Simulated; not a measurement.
# Ta2K4S8Ag2, a composed functional: a self-consistent calculation at fixed positions

Program: an electronic-structure code (development build), plane waves with its own PAW datasets. The cell is a known structure type with other elements put in, at an estimated volume, with no exact symmetry. It was generated, and needn't be a real material.

## Input

Lengths are in Å, energies in eV and positions fractional. Keys for the starting density, mixing and convergence are left out.

```yaml
crystal:
  lattice:
    - [-5.72746104, 0.00567556, -0.00884394]
    - [2.88061963, 0.01144615, 10.99197467]
    - [2.85741356, 6.39775161, 0.01274676]
  atoms:
    - { symbol: Ta, position: [0.366872, 0.7505, 0.734896] }
    - { symbol: Ta, position: [0.639569, 0.253826, 0.252593] }
    - { symbol: K, position: [0.551086, 0.108859, 0.761654] }
    - { symbol: K, position: [0.18625, 0.378901, 0.754245] }
    - { symbol: K, position: [0.429658, 0.894361, 0.22864] }
    - { symbol: K, position: [0.796948, 0.620462, 0.239841] }
    - { symbol: S, position: [0.237594, 0.129541, 0.029799] }
    - { symbol: S, position: [0.880743, 0.127399, 0.442677] }
    - { symbol: S, position: [0.578507, 0.378107, 0.467443] }
    - { symbol: S, position: [0.810729, 0.367061, 0.051516] }
    - { symbol: S, position: [0.751129, 0.869008, 0.955896] }
    - { symbol: S, position: [0.123932, 0.87262, 0.544998] }
    - { symbol: S, position: [0.469648, 0.628198, 0.556161] }
    - { symbol: S, position: [0.206847, 0.638627, 0.94807] }
    - { symbol: Ag, position: [0.859209, 0.763664, 0.73768] }
    - { symbol: Ag, position: [0.111033, 0.237444, 0.238587] }
kpoints:
  mp_grid: { grid: [4, 2, 3], shift: [0.5, 0.0, 0.5] }
magnetization:
  spin_polarized: false
scf:
  occupations: { method: fermi_dirac }
  lower_state_search: "off"
hamiltonian:
  pseudopotentials: { kind: paw }
  xc: { exchange: r2scan, correlation: pbesol }
basis:
  ecutwfc: 500
```

## Result

- Free energy: -48608.5687 eV per cell, -3038.0355 eV per atom (its zero depends on the PAW datasets)
- Energy extrapolated to zero smearing: -48608.5687 eV per cell
- Valence electrons: 148
- k-points at the start of the run: 12
- Spin: not polarised

Electrons near each atom are the smooth valence density's integral over a sphere (radii in Å: Ta 1.40, K 1.40, S 1.32, Ag 1.40). The spheres may overlap, only waves up to 11 Å⁻¹ are summed, and the values aren't ionic charges.

| Atom | Electrons |
|---|---|
| Ta 1 | 11.78 |
| Ta 2 | 11.64 |
| K 3 | 7.84 |
| K 4 | 7.83 |
| K 5 | 7.84 |
| K 6 | 7.83 |
| S 7 | 5.47 |
| S 8 | 5.59 |
| S 9 | 5.39 |
| S 10 | 5.61 |
| S 11 | 5.54 |
| S 12 | 5.61 |
| S 13 | 5.55 |
| S 14 | 5.55 |
| Ag 15 | 18.38 |
| Ag 16 | 18.31 |

Long-wave Fourier components of the smooth valence density, as the integral over the cell of the density times exp(-iG·r), in electrons:

| h k l | d, Å | Re | Im |
|---|---|---|---|
| 0 1 0 | 10.988 | 3.87 | 0.18 |
| 0 0 1 | 6.401 | 1.11 | 0.84 |
| 0 1 1 | 5.537 | -41.2 | -2.85 |
| 0 1 -1 | 5.524 | 43.8 | -2.78 |
| 0 2 0 | 5.494 | -51.4 | 0.76 |
| 1 -1 0 | 5.092 | 4.68 | 1.90 |
| 1 0 0 | 5.088 | 2.93 | 2.91 |
| 1 -1 -1 | 5.087 | -2.58 | -0.47 |
| 1 0 -1 | 5.078 | 1.50 | 0.78 |
| 1 -2 -1 | 4.261 | -14.3 | -2.13 |
| 1 -2 0 | 4.261 | -12.2 | -3.02 |
| 1 1 0 | 4.254 | -10.1 | -5.13 |
| 1 1 -1 | 4.245 | 12.8 | 2.44 |
| 0 2 1 | 4.174 | -4.53 | -1.06 |

This state isn't known to be the ground state.
